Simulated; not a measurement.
# Se2MoAg, HSE06: a self-consistent calculation at fixed positions

Program: an electronic-structure code (development build), plane waves with its own PAW datasets. The cell is a known structure type with other elements put in, at an estimated volume. It was generated, and needn't be a real material.

## Input

Lengths are in Å, energies in eV and positions fractional. Keys for the starting density, mixing and convergence are left out.

```yaml
crystal:
  lattice:
    - [3.72263572, 0.0, 0.0]
    - [-1.86131786, 3.22389713, 0.0]
    - [-1.86131786, 1.07463271, 7.13395563]
  atoms:
    - { symbol: Se, position: [0.14, 0.86, 0.42] }
    - { symbol: Mo, position: [0.73, 0.27, 0.19] }
    - { symbol: Ag, position: [0.27, 0.73, 0.81] }
    - { symbol: Se, position: [0.0, 0.0, 0.0] }
kpoints:
  mp_grid: { grid: [3, 3, 2], shift: [0, 0, 0] }
magnetization:
  spin_polarized: false
scf:
  occupations: { method: fermi_dirac, width: 0.0149 }
hamiltonian:
  pseudopotentials: { kind: paw }
  xc: hse06
basis:
  ecutwfc: 420
```

## Result

The hybrid ran on the mesh above. Its free energy and density were then corrected to a 6×6×3 mesh, by adding the change that a PBE run showed between the two meshes.

- Free energy: -23492.3110 eV per cell, -5873.0778 eV per atom (its zero depends on the PAW datasets)
- Valence electrons: 65
- k-points at the start of the run: 8
- Spin: not polarised

Electrons near each atom are the smooth valence density's integral over a sphere (radii in Å: Se 1.40, Mo 1.40, Ag 1.40). The spheres may overlap, only waves up to 11 Å⁻¹ are summed, and the values aren't ionic charges.

| Atom | Electrons |
|---|---|
| Se 1 | 15.00 |
| Mo 2 | 12.53 |
| Ag 3 | 18.09 |
| Se 4 | 15.48 |

Long-wave Fourier components of the smooth valence density, as its integral over the cell times exp(-iG·r), in electrons:

| h k l | d, Å | Re | Im |
|---|---|---|---|
| 0 0 1 | 7.134 | 12.8 | -2.39 |
| 0 0 2 | 3.567 | 1.65 | 13.7 |
| 0 1 0 | 3.188 | 15.8 | 13.6 |
| 1 0 0 | 3.188 | 15.8 | -13.6 |
| 1 -1 -1 | 3.188 | 15.8 | 13.6 |
| 0 1 1 | 3.087 | -11.2 | -9.61 |
| 1 -1 0 | 3.087 | -11.2 | -9.61 |
| 1 0 -1 | 3.087 | -11.2 | 9.61 |
| 0 1 -1 | 2.761 | 17.3 | -1.42 |
| 1 0 1 | 2.761 | 17.3 | 1.42 |
| 1 -1 -2 | 2.761 | 17.3 | -1.42 |
| 0 1 2 | 2.575 | -3.63 | 5.32 |
| 1 0 -2 | 2.575 | -3.63 | -5.32 |
| 1 -1 1 | 2.575 | -3.63 | 5.32 |

This state isn't known to be the ground state.
